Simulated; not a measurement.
# Te2Rb4O5F, a composed functional: a self-consistent calculation at fixed positions

Program: an electronic-structure code (development build), plane waves with its own PAW datasets. The cell is a crystal's, with a point defect. It was generated, and needn't be a real material.

## Input

Lengths are in Å, energies in eV and positions fractional. Keys for the starting density, mixing and convergence are left out.

```yaml
crystal:
  lattice:
    - [-0.10075, 6.528267, -0.046018]
    - [5.894684, -3.351513, -0.047753]
    - [0.094307, 0.05319, -7.588697]
  atoms:
    - { symbol: Te, position: [0.344559, 0.684619, 0.650109] }
    - { symbol: Te, position: [0.66185, 0.327187, 0.350313] }
    - { symbol: Rb, position: [0.66211, 0.335064, 0.876721] }
    - { symbol: Rb, position: [0.329575, 0.663897, 0.122963] }
    - { symbol: O, position: [0.763785, 0.530879, 0.546009] }
    - { symbol: O, position: [0.23138, 0.466481, 0.452206] }
    - { symbol: Rb, position: [0.001472, 0.000773, 0.5007] }
    - { symbol: Rb, position: [0.997293, 0.001462, 0.998215] }
    - { symbol: O, position: [0.19264, 0.814936, 0.779995] }
    - { symbol: F, position: [0.386144, 0.195201, 0.21751] }
    - { symbol: O, position: [0.801816, 0.186387, 0.219919] }
    - { symbol: O, position: [0.6237, 0.810437, 0.781548] }
kpoints:
  mp_grid: { grid: [3, 3, 3], shift: [0.5, 0.0, 0.0] }
magnetization:
  spin_polarized: false
scf:
  occupations: { method: fermi_dirac }
  lower_state_search: "off"
hamiltonian:
  pseudopotentials: { kind: paw }
  xc: { exchange: r2scan, correlation: pbesol }
total_charge: -1
basis:
  ecutwfc: 500
```

## Result

- Free energy: -30799.9177 eV per cell, -2566.6598 eV per atom (its zero depends on the PAW datasets)
- Energy extrapolated to zero smearing: -30799.8384 eV per cell
- Valence electrons: 106
- k-points at the start of the run: 14
- Spin: not polarised

Electrons near each atom are the smooth valence density's integral over a sphere (radii in Å: Te 1.40, Rb 1.40, O 0.95, F 0.96). The spheres may overlap, only waves up to 11 Å⁻¹ are summed, and the values aren't ionic charges.

| Atom | Electrons |
|---|---|
| Te 1 | 14.61 |
| Te 2 | 14.73 |
| Rb 3 | 7.49 |
| Rb 4 | 7.49 |
| O 5 | 5.69 |
| O 6 | 5.64 |
| Rb 7 | 7.51 |
| Rb 8 | 7.52 |
| O 9 | 5.72 |
| F 10 | 6.86 |
| O 11 | 5.73 |
| O 12 | 5.74 |

Long-wave Fourier components of the smooth valence density, as its integral over the cell times exp(-iG·r), in electrons:

| h k l | d, Å | Re | Im |
|---|---|---|---|
| 0 0 1 | 7.586 | -12.7 | -0.77 |
| 0 1 0 | 5.841 | -7.21 | -0.69 |
| 1 -1 0 | 5.773 | -9.43 | -1.31 |
| 1 0 0 | 5.624 | -11.5 | 0.05 |
| 0 1 1 | 4.685 | -18.4 | 0.50 |
| 1 -1 1 | 4.595 | -8.04 | 0.03 |
| 1 -1 -1 | 4.593 | 10.9 | 0.10 |
| 0 1 -1 | 4.574 | 45.6 | -1.13 |
| 1 0 1 | 4.572 | 9.51 | 0.37 |
| 1 0 -1 | 4.466 | -6.96 | -0.77 |
| 0 0 2 | 3.793 | -7.19 | -0.19 |
| 1 -2 0 | 3.390 | 38.0 | 1.32 |
| 1 1 0 | 3.300 | 35.5 | 0.04 |
| 2 -1 0 | 3.263 | 30.1 | 1.30 |

This state isn't known to be the ground state.
